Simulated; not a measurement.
# ISmBi2O4, PBE: a self-consistent calculation at fixed positions

Program: an electronic-structure code (development build), plane waves with its own PAW datasets. The cell is a known structure type with other elements put in, at an estimated volume. It was generated, and needn't be a real material.

## Input

Lengths are in Å, energies in eV and positions fractional. Keys for the starting density, mixing and convergence are left out.

```yaml
crystal:
  lattice:
    - [3.93837218, 0.0, 0.0]
    - [0.0, 3.93837218, 0.0]
    - [0.0, 0.0, 9.70414987]
  atoms:
    - { symbol: I, position: [0.0, 0.0, 0.5] }
    - { symbol: Sm, position: [0.0, 0.0, 0.0] }
    - { symbol: Bi, position: [0.5, 0.5, 0.7429] }
    - { symbol: Bi, position: [0.5, 0.5, 0.2571] }
    - { symbol: O, position: [0.5, 0.0, 0.862] }
    - { symbol: O, position: [0.0, 0.5, 0.862] }
    - { symbol: O, position: [0.5, 0.0, 0.138] }
    - { symbol: O, position: [0.0, 0.5, 0.138] }
kpoints:
  mp_grid: { grid: [5, 5, 2], shift: [0.0, 0.0, 0.5] }
magnetization:
  spin_polarized: true
scf:
  occupations: { method: fermi_dirac, width: 0.0429 }
hamiltonian:
  pseudopotentials: { kind: paw }
  xc: pbe
basis:
  ecutwfc: 420
```

## Result

- Free energy: -42824.2888 eV per cell, -5353.0361 eV per atom (its zero depends on the PAW datasets)
- Energy extrapolated to zero smearing: -42824.2716 eV per cell
- Valence electrons: 87
- k-points at the start of the run: 6
- Spin: collinear
- Total spin moment of the cell: about 5.0 μB

Electrons near each atom are the smooth valence density's integral over a sphere (radii in Å: I 1.40, Sm 1.40, Bi 1.40, O 0.95). The spheres may overlap, only waves up to 11 Å⁻¹ are summed, and the values aren't ionic charges. The spin moments are the program's own, from other spheres that don't overlap.

| Atom | Electrons | Spin moment, μB |
|---|---|---|
| I 1 | 15.12 | 0.00 |
| Sm 2 | 13.79 | 4.94 |
| Bi 3 | 12.66 | 0.00 |
| Bi 4 | 12.66 | 0.00 |
| O 5 | 5.67 | -0.04 |
| O 6 | 5.67 | -0.04 |
| O 7 | 5.67 | -0.04 |
| O 8 | 5.67 | -0.04 |

Long-wave Fourier components of the smooth valence density, as its integral over the cell times exp(-iG·r), in electrons:

| h k l | d, Å | Re | Im |
|---|---|---|---|
| 0 0 1 | 9.704 | 12.7 | 0.00 |
| 0 0 2 | 4.852 | -0.02 | 0.00 |
| 0 1 0 | 3.938 | 3.48 | 0.00 |
| 1 0 0 | 3.938 | 3.48 | 0.00 |
| 0 1 1 | 3.649 | -0.54 | 0.00 |
| 0 1 -1 | 3.649 | -0.54 | 0.00 |
| 1 0 1 | 3.649 | -0.54 | 0.00 |
| 1 0 -1 | 3.649 | -0.54 | 0.00 |
| 0 0 3 | 3.235 | -15.4 | 0.00 |
| 0 1 2 | 3.058 | 35.1 | 0.00 |
| 0 1 -2 | 3.058 | 35.1 | 0.00 |
| 1 0 2 | 3.058 | 35.1 | 0.00 |
| 1 0 -2 | 3.058 | 35.1 | 0.00 |
| 1 1 0 | 2.785 | 14.7 | 0.00 |

This state isn't known to be the ground state. An open f shell has many self-consistent states, and a run often ends in a higher one.
